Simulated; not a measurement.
# SiAs, PBE with spin-orbit coupling: a self-consistent calculation at fixed positions

Program: an electronic-structure code (development build), plane waves with its own PAW datasets. The cell is a known structure type with other elements put in, then strained and with its atoms displaced. It was generated, and needn't be a real material.

## Input

Lengths are in Å, energies in eV and positions fractional. Keys for the starting density, mixing and convergence are left out.

```yaml
crystal:
  lattice:
    - [0.016105, 2.622395, 2.648447]
    - [2.668718, -0.006775, 2.671327]
    - [2.680941, 2.657497, -0.018997]
  atoms:
    - { symbol: Si, position: [0.021673, 0.991533, 0.989658] }
    - { symbol: As, position: [0.265391, 0.246808, 0.24606] }
kpoints:
  mp_grid: { grid: [6, 6, 6], shift: [0.5, 0.5, 0.5] }
magnetization:
  noncollinear: true
  spin_orbit: true
scf:
  occupations: { method: gaussian, width: 0.2103 }
hamiltonian:
  pseudopotentials: { kind: paw_fr }
  xc: pbe
basis:
  ecutwfc: 420
```

## Result

- Free energy: -5491.0195 eV per cell, -2745.5098 eV per atom (its zero depends on the PAW datasets)
- Energy extrapolated to zero smearing: -5491.0039 eV per cell
- Valence electrons: 19
- k-points at the start of the run: 108
- Spin: spinor wavefunctions, with every site's spin moment under 0.01 μB

Electrons near each atom are the smooth valence density's integral over a sphere (radii in Å: Si 1.40, As 1.40). The spheres may overlap, only waves up to 11 Å⁻¹ are summed, and the values aren't ionic charges.

| Atom | Electrons |
|---|---|
| Si 1 | 3.73 |
| As 2 | 14.55 |

Long-wave Fourier components of the smooth valence density, as its integral over the cell times exp(-iG·r), in electrons:

| h k l | d, Å | Re | Im |
|---|---|---|---|
| 0 0 1 | 3.097 | 1.40 | -10.2 |
| 0 1 0 | 3.078 | 1.34 | -10.1 |
| 1 1 1 | 3.067 | 1.66 | 10.2 |
| 1 0 0 | 3.043 | 0.11 | -10.2 |
| 1 1 0 | 2.669 | -8.54 | 0.66 |
| 0 1 1 | 2.667 | -8.55 | -0.32 |
| 1 0 1 | 2.643 | -8.50 | 0.62 |
| 0 1 -1 | 1.893 | 6.73 | -0.03 |
| 1 2 1 | 1.888 | 6.69 | -0.21 |
| 1 1 2 | 1.887 | 6.69 | -0.18 |
| 1 0 -1 | 1.885 | 6.64 | -0.81 |
| 1 -1 0 | 1.867 | 6.56 | -0.77 |
| 2 1 1 | 1.863 | 6.50 | -0.97 |
| 1 1 -1 | 1.616 | -0.77 | -5.49 |

This state isn't known to be the ground state.
